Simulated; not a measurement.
# B3LiCa4N6, r2SCAN: a self-consistent calculation at fixed positions

Program: an electronic-structure code (development build), plane waves with its own PAW datasets. The cell is a slab in vacuum. It was generated, and needn't be a real material.

## Input

Lengths are in Å, energies in eV and positions fractional. Keys for the starting density, mixing and convergence are left out.

```yaml
crystal:
  lattice:
    - [6.247745, 0.0, 0.0]
    - [-2.100453, -5.90148, 0.0]
    - [0.0, 0.0, 20.8445893]
  atoms:
    - { symbol: B, position: [0.676809, 0.178024, 0.53963802] }
    - { symbol: B, position: [0.422697, 0.416401, 0.42402809] }
    - { symbol: B, position: [0.199573, 0.670584, 0.54156494] }
    - { symbol: Li, position: [0.922202, 0.924449, 0.40777968] }
    - { symbol: Ca, position: [0.200033, 0.161092, 0.54666404] }
    - { symbol: Ca, position: [0.429871, 0.917339, 0.42295501] }
    - { symbol: Ca, position: [0.93308, 0.433869, 0.4173393] }
    - { symbol: Ca, position: [0.647567, 0.669611, 0.53769915] }
    - { symbol: "N", position: [0.770051, 0.088131, 0.49402514] }
    - { symbol: "N", position: [0.233212, 0.203729, 0.41500022] }
    - { symbol: "N", position: [0.587433, 0.228981, 0.58753897] }
    - { symbol: "N", position: [0.619685, 0.604498, 0.42738125] }
    - { symbol: "N", position: [0.079337, 0.770669, 0.49909634] }
    - { symbol: "N", position: [0.279515, 0.587841, 0.59222032] }
kpoints:
  mp_grid: { grid: [3, 3, 1], shift: [0.5, 0.5, 0.0] }
magnetization:
  spin_polarized: false
scf:
  occupations: { method: fermi_dirac }
  lower_state_search: "off"
hamiltonian:
  pseudopotentials: { kind: paw }
  xc: r2scan
efield:
  axis: 3
  dipole_correction: true
basis:
  ecutwfc: 500
```

## Result

- Free energy: -10279.9709 eV per cell, -734.2836 eV per atom (its zero depends on the PAW datasets)
- Energy extrapolated to zero smearing: -10279.9169 eV per cell
- Valence electrons: 82
- k-points at the start of the run: 5
- Spin: not polarised

Electrons near each atom are the smooth valence density's integral over a sphere (radii in Å: B 1.15, Li 1.40, Ca 1.40, N 1.02). The spheres may overlap, only waves up to 11 Å⁻¹ are summed, and the values aren't ionic charges.

| Atom | Electrons |
|---|---|
| B 1 | 4.86 |
| B 2 | 3.82 |
| B 3 | 4.12 |
| Li 4 | 2.68 |
| Ca 5 | 8.36 |
| Ca 6 | 8.45 |
| Ca 7 | 8.39 |
| Ca 8 | 8.45 |
| N 9 | 5.08 |
| N 10 | 4.90 |
| N 11 | 5.11 |
| N 12 | 5.04 |
| N 13 | 4.97 |
| N 14 | 4.94 |

Long-wave Fourier components of the smooth valence density, as its integral over the cell times exp(-iG·r), in electrons:

| h k l | d, Å | Re | Im |
|---|---|---|---|
| 0 0 1 | 20.845 | -74.0 | -5.19 |
| 0 0 2 | 10.422 | 53.1 | 7.99 |
| 0 0 3 | 6.948 | -26.1 | -7.22 |
| 0 1 0 | 5.902 | -1.26 | -0.94 |
| 1 0 0 | 5.886 | -5.91 | -2.77 |
| 0 1 1 | 5.678 | 1.06 | -0.54 |
| 0 1 -1 | 5.678 | -0.20 | 1.01 |
| 1 0 1 | 5.665 | 6.24 | -0.54 |
| 1 0 -1 | 5.665 | 3.61 | 4.35 |
| 0 0 4 | 5.211 | 0.98 | 3.09 |
| 0 1 2 | 5.135 | 0.49 | 2.74 |
| 0 1 -2 | 5.135 | 2.93 | 0.47 |
| 1 0 2 | 5.125 | -4.60 | 4.22 |
| 1 0 -2 | 5.125 | 0.02 | -3.55 |

This state isn't known to be the ground state.
